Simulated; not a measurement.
# Ba2FeTeO6, r2SCAN: a self-consistent calculation at fixed positions

Program: an electronic-structure code (development build), plane waves with its own PAW datasets. The cell is a known structure type with other elements put in, at an estimated volume. It was generated, and needn't be a real material.

## Input

Lengths are in Å, energies in eV and positions fractional. Keys for the starting density, mixing and convergence are left out.

```yaml
crystal:
  lattice:
    - [0.0, 4.039353, 4.039353]
    - [4.039353, 0.0, 4.039353]
    - [4.039353, 4.039353, 0.0]
  atoms:
    - { symbol: Ba, position: [0.25, 0.25, 0.25] }
    - { symbol: Ba, position: [0.75, 0.75, 0.75] }
    - { symbol: Fe, position: [0.0, 0.0, 0.0] }
    - { symbol: Te, position: [0.5, 0.5, 0.5] }
    - { symbol: O, position: [0.73535, 0.26465, 0.26465] }
    - { symbol: O, position: [0.26465, 0.73535, 0.26465] }
    - { symbol: O, position: [0.26465, 0.73535, 0.73535] }
    - { symbol: O, position: [0.73535, 0.26465, 0.73535] }
    - { symbol: O, position: [0.26465, 0.26465, 0.73535] }
    - { symbol: O, position: [0.73535, 0.73535, 0.26465] }
kpoints:
  mp_grid: { grid: [4, 4, 4], shift: [0.0, 0.0, 0.0] }
magnetization:
  spin_polarized: false
scf:
  occupations: { method: gaussian, width: 0.0453 }
  lower_state_search: "off"
hamiltonian:
  pseudopotentials: { kind: paw }
  xc: r2scan
total_charge: 2
basis:
  ecutwfc: 500
```

## Result

- Free energy: -26846.1541 eV per cell, -2684.6154 eV per atom (its zero depends on the PAW datasets)
- Energy extrapolated to zero smearing: -26846.1457 eV per cell
- Valence electrons: 86
- k-points at the start of the run: 8
- Spin: not polarised

Electrons near each atom are the smooth valence density's integral over a sphere (radii in Å: Ba 1.40, Fe 1.40, Te 1.40, O 0.95). The spheres may overlap, only waves up to 11 Å⁻¹ are summed, and the values aren't ionic charges.

| Atom | Electrons |
|---|---|
| Ba 1 | 7.33 |
| Ba 2 | 7.33 |
| Fe 3 | 15.08 |
| Te 4 | 15.39 |
| O 5 | 5.69 |
| O 6 | 5.69 |
| O 7 | 5.69 |
| O 8 | 5.69 |
| O 9 | 5.69 |
| O 10 | 5.69 |

Long-wave Fourier components of the smooth valence density, as its integral over the cell times exp(-iG·r), in electrons:

| h k l | d, Å | Re | Im |
|---|---|---|---|
| 0 0 1 | 4.664 | -1.62 | 0.00 |
| 0 1 0 | 4.664 | -1.62 | 0.00 |
| 1 0 0 | 4.664 | -1.62 | 0.00 |
| 1 1 1 | 4.664 | -1.62 | 0.00 |
| 0 1 1 | 4.039 | 23.7 | 0.00 |
| 1 0 1 | 4.039 | 23.7 | 0.00 |
| 1 1 0 | 4.039 | 23.7 | 0.00 |
| 0 1 -1 | 2.856 | 17.4 | 0.00 |
| 1 0 -1 | 2.856 | 17.4 | 0.00 |
| 1 1 2 | 2.856 | 17.4 | 0.00 |
| 1 -1 0 | 2.856 | 17.4 | 0.00 |
| 1 2 1 | 2.856 | 17.4 | 0.00 |
| 2 1 1 | 2.856 | 17.4 | 0.00 |
| 0 1 2 | 2.436 | 2.97 | 0.00 |

This state isn't known to be the ground state.
